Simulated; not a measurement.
# Yb2Cs2Se6Zn2, r2SCAN: a self-consistent calculation at fixed positions

Program: an electronic-structure code (development build), plane waves with its own PAW datasets. The cell is a slab in vacuum. It was generated, and needn't be a real material.

## Input

Lengths are in Å, energies in eV and positions fractional. Keys for the starting density, mixing and convergence are left out.

```yaml
crystal:
  lattice:
    - [8.053577, 0.0, 0.0]
    - [-1.693642, 12.211307, 0.0]
    - [0.0, 0.0, 20.47896943]
  atoms:
    - { symbol: Yb, position: [0.124419, 0.88891, 0.58494005] }
    - { symbol: Yb, position: [0.079714, 0.448108, 0.49608733] }
    - { symbol: Cs, position: [0.574058, 0.703982, 0.48894823] }
    - { symbol: Cs, position: [0.536304, 0.203664, 0.50028205] }
    - { symbol: Se, position: [0.261604, 0.910729, 0.46750594] }
    - { symbol: Se, position: [0.773974, 0.446883, 0.41505995] }
    - { symbol: Se, position: [0.85064, 0.996943, 0.52811869] }
    - { symbol: Se, position: [0.324678, 0.455891, 0.57123959] }
    - { symbol: Se, position: [0.985761, 0.668101, 0.55096074] }
    - { symbol: Se, position: [0.133031, 0.23189, 0.43578362] }
    - { symbol: Zn, position: [0.10413, 0.737227, 0.44327493] }
    - { symbol: Zn, position: [0.02401, 0.167487, 0.54559917] }
kpoints:
  mp_grid: { grid: [3, 2, 1], shift: [0.0, 0.5, 0.0] }
magnetization:
  spin_polarized: false
scf:
  occupations: { method: fermi_dirac }
  lower_state_search: standard
hamiltonian:
  pseudopotentials: { kind: paw }
  xc: r2scan
efield:
  axis: 3
  dipole_correction: true
  amplitude: -0.142
basis:
  ecutwfc: 500
```

## Result

- Free energy: -78509.6191 eV per cell, -6542.4683 eV per atom (its zero depends on the PAW datasets)
- Energy extrapolated to zero smearing: -78509.3569 eV per cell
- Valence electrons: 186
- k-points at the start of the run: 3
- Spin: not polarised

Electrons near each atom are the smooth valence density's integral over a sphere (radii in Å: Yb 1.40, Cs 1.40, Se 1.40, Zn 1.40). The spheres may overlap, only waves up to 11 Å⁻¹ are summed, and the values aren't ionic charges.

| Atom | Electrons |
|---|---|
| Yb 1 | 22.02 |
| Yb 2 | 21.97 |
| Cs 3 | 6.67 |
| Cs 4 | 6.67 |
| Se 5 | 15.05 |
| Se 6 | 14.77 |
| Se 7 | 14.95 |
| Se 8 | 14.99 |
| Se 9 | 15.00 |
| Se 10 | 14.86 |
| Zn 11 | 11.00 |
| Zn 12 | 11.04 |

Long-wave Fourier components of the smooth valence density, as its integral over the cell times exp(-iG·r), in electrons:

| h k l | d, Å | Re | Im |
|---|---|---|---|
| 0 0 1 | 20.479 | -173 | 7.16 |
| 0 1 0 | 12.211 | -6.53 | 6.02 |
| 0 1 1 | 10.488 | -4.19 | 4.03 |
| 0 1 -1 | 10.488 | 15.5 | -14.4 |
| 0 0 2 | 10.239 | 137 | -12.4 |
| 1 0 0 | 7.977 | 69.9 | -40.9 |
| 0 1 2 | 7.846 | 12.8 | -12.1 |
| 0 1 -2 | 7.846 | -19.7 | 18.1 |
| 1 0 1 | 7.433 | -55.7 | 44.2 |
| 1 0 -1 | 7.433 | -74.4 | 31.6 |
| 1 -1 0 | 7.143 | -2.38 | -13.4 |
| 0 0 3 | 6.826 | -89.1 | 14.6 |
| 1 -1 1 | 6.744 | 1.07 | 19.6 |
| 1 -1 -1 | 6.744 | 5.24 | -0.81 |

This state isn't known to be the ground state.
